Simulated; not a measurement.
# Rb2F6Re, a composed functional: a self-consistent calculation at fixed positions

Program: an electronic-structure code (development build), plane waves with its own PAW datasets. The cell is a known structure type with other elements put in, then strained and with its atoms displaced. It was generated, and needn't be a real material.

## Input

Lengths are in Å, energies in eV and positions fractional. Keys for the starting density, mixing and convergence are left out.

```yaml
crystal:
  lattice:
    - [-0.02216, 4.261193, 4.38149]
    - [4.37606, 0.138362, 4.220967]
    - [4.458657, 4.183269, 0.055765]
  atoms:
    - { symbol: Rb, position: [0.254629, 0.246737, 0.248644] }
    - { symbol: Rb, position: [0.746182, 0.751092, 0.754408] }
    - { symbol: F, position: [0.772559, 0.225749, 0.230531] }
    - { symbol: F, position: [0.242528, 0.763025, 0.228027] }
    - { symbol: F, position: [0.216641, 0.772221, 0.780443] }
    - { symbol: F, position: [0.770143, 0.223687, 0.76641] }
    - { symbol: F, position: [0.220145, 0.231777, 0.772628] }
    - { symbol: F, position: [0.768779, 0.760312, 0.230433] }
    - { symbol: Re, position: [0.01032, 0.990057, 0.999529] }
kpoints:
  mp_grid: { grid: [4, 4, 4], shift: [0.5, 0.0, 0.5] }
magnetization:
  spin_polarized: false
scf:
  occupations: { method: gaussian, width: 0.0233 }
  lower_state_search: "off"
hamiltonian:
  pseudopotentials: { kind: paw }
  xc:
    exchange: { pbe: { weight: 1.0, kappa: 0.861, mu: 0.1226 } }
    correlation: pbe
basis:
  ecutwfc: 420
```

## Result

- Free energy: -21938.6233 eV per cell, -2437.6248 eV per atom (its zero depends on the PAW datasets)
- Energy extrapolated to zero smearing: -21938.6151 eV per cell
- Valence electrons: 75
- k-points at the start of the run: 32
- Spin: not polarised

Electrons near each atom are the smooth valence density's integral over a sphere (radii in Å: Rb 1.40, F 0.96, Re 1.40). The spheres may overlap, only waves up to 11 Å⁻¹ are summed, and the values aren't ionic charges.

| Atom | Electrons |
|---|---|
| Rb 1 | 7.45 |
| Rb 2 | 7.45 |
| F 3 | 6.67 |
| F 4 | 6.72 |
| F 5 | 6.72 |
| F 6 | 6.70 |
| F 7 | 6.72 |
| F 8 | 6.68 |
| Re 9 | 14.21 |

Long-wave Fourier components of the smooth valence density, as its integral over the cell times exp(-iG·r), in electrons:

| h k l | d, Å | Re | Im |
|---|---|---|---|
| 1 0 0 | 5.044 | 16.5 | -0.55 |
| 1 1 1 | 5.013 | 15.6 | 0.12 |
| 0 0 1 | 4.915 | 16.9 | -0.07 |
| 0 1 0 | 4.793 | 16.0 | 0.78 |
| 0 1 1 | 4.427 | 12.0 | 2.02 |
| 1 1 0 | 4.268 | 11.8 | -0.27 |
| 1 0 1 | 4.149 | 11.7 | 0.07 |
| 1 0 -1 | 3.111 | 6.99 | -2.34 |
| 2 1 1 | 3.055 | 6.34 | -0.84 |
| 1 1 2 | 3.050 | 6.41 | 0.25 |
| 1 2 1 | 3.035 | 6.24 | 0.26 |
| 1 -1 0 | 3.005 | 6.26 | -0.41 |
| 0 1 -1 | 2.901 | 5.63 | 0.42 |
| 1 -1 -1 | 2.664 | 5.62 | -1.28 |

This state isn't known to be the ground state.
